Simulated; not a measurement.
# LaO6Ba2Ru, r2SCAN: a self-consistent calculation at fixed positions

Program: an electronic-structure code (development build), plane waves with its own PAW datasets. The cell is strained, with displaced atoms. It was generated, and needn't be a real material.

## Input

Lengths are in Å, energies in eV and positions fractional. Keys for the starting density, mixing and convergence are left out.

```yaml
crystal:
  lattice:
    - [2.980511, 3.070139, 4.232803]
    - [2.944539, -2.967825, 4.202331]
    - [6.005934, 0.038943, -0.022633]
  atoms:
    - { symbol: La, position: [0.544687, 0.471605, 0.014614] }
    - { symbol: O, position: [0.215446, 0.738901, 0.291591] }
    - { symbol: O, position: [0.777277, 0.248231, 0.713973] }
    - { symbol: O, position: [0.828813, 0.281294, 0.230768] }
    - { symbol: O, position: [0.188809, 0.762132, 0.739742] }
    - { symbol: Ba, position: [0.785421, 0.721078, 0.227992] }
    - { symbol: Ba, position: [0.249814, 0.277454, 0.723455] }
    - { symbol: Ru, position: [0.992628, 0.00419, 0.471176] }
    - { symbol: O, position: [0.239459, 0.233088, 0.242126] }
    - { symbol: O, position: [0.737971, 0.77548, 0.759359] }
kpoints:
  mp_grid: { grid: [4, 4, 4], shift: [0.5, 0.5, 0.0] }
magnetization:
  spin_polarized: false
scf:
  occupations: { method: fermi_dirac, width: 0.0235 }
  lower_state_search: "off"
hamiltonian:
  pseudopotentials: { kind: paw }
  xc: r2scan
basis:
  ecutwfc: 500
```

## Result

- Free energy: -27503.6783 eV per cell, -2750.3678 eV per atom (its zero depends on the PAW datasets)
- Energy extrapolated to zero smearing: -27503.6717 eV per cell
- Valence electrons: 83
- k-points at the start of the run: 32
- Spin: not polarised

Electrons near each atom are the smooth valence density's integral over a sphere (radii in Å: La 1.40, O 0.95, Ba 1.40, Ru 1.40). The spheres may overlap, only waves up to 11 Å⁻¹ are summed, and the values aren't ionic charges.

| Atom | Electrons |
|---|---|
| La 1 | 8.62 |
| O 2 | 5.73 |
| O 3 | 5.69 |
| O 4 | 5.86 |
| O 5 | 5.63 |
| Ba 6 | 7.39 |
| Ba 7 | 7.36 |
| Ru 8 | 15.89 |
| O 9 | 5.68 |
| O 10 | 5.72 |

Long-wave Fourier components of the smooth valence density, as the integral over the cell of the density times exp(-iG·r), in electrons:

| h k l | d, Å | Re | Im |
|---|---|---|---|
| 1 0 0 | 4.943 | 13.9 | 2.19 |
| 0 0 1 | 4.928 | -7.25 | -2.79 |
| 0 1 0 | 4.885 | 3.85 | -1.52 |
| 1 1 1 | 4.865 | -13.2 | -3.36 |
| 1 0 1 | 4.285 | -18.2 | -0.27 |
| 0 1 1 | 4.231 | -18.0 | 0.37 |
| 1 1 0 | 4.229 | 16.1 | -0.81 |
| 1 0 -1 | 3.019 | -10.7 | 6.06 |
| 1 -1 0 | 3.019 | 11.3 | -1.59 |
| 0 1 -1 | 3.011 | -10.8 | -0.95 |
| 2 1 1 | 3.009 | -14.0 | -0.46 |
| 1 1 2 | 3.002 | 11.2 | 3.80 |
| 1 2 1 | 2.964 | -9.67 | 0.81 |
| 2 0 1 | 2.585 | 0.45 | -4.38 |

This state isn't known to be the ground state.
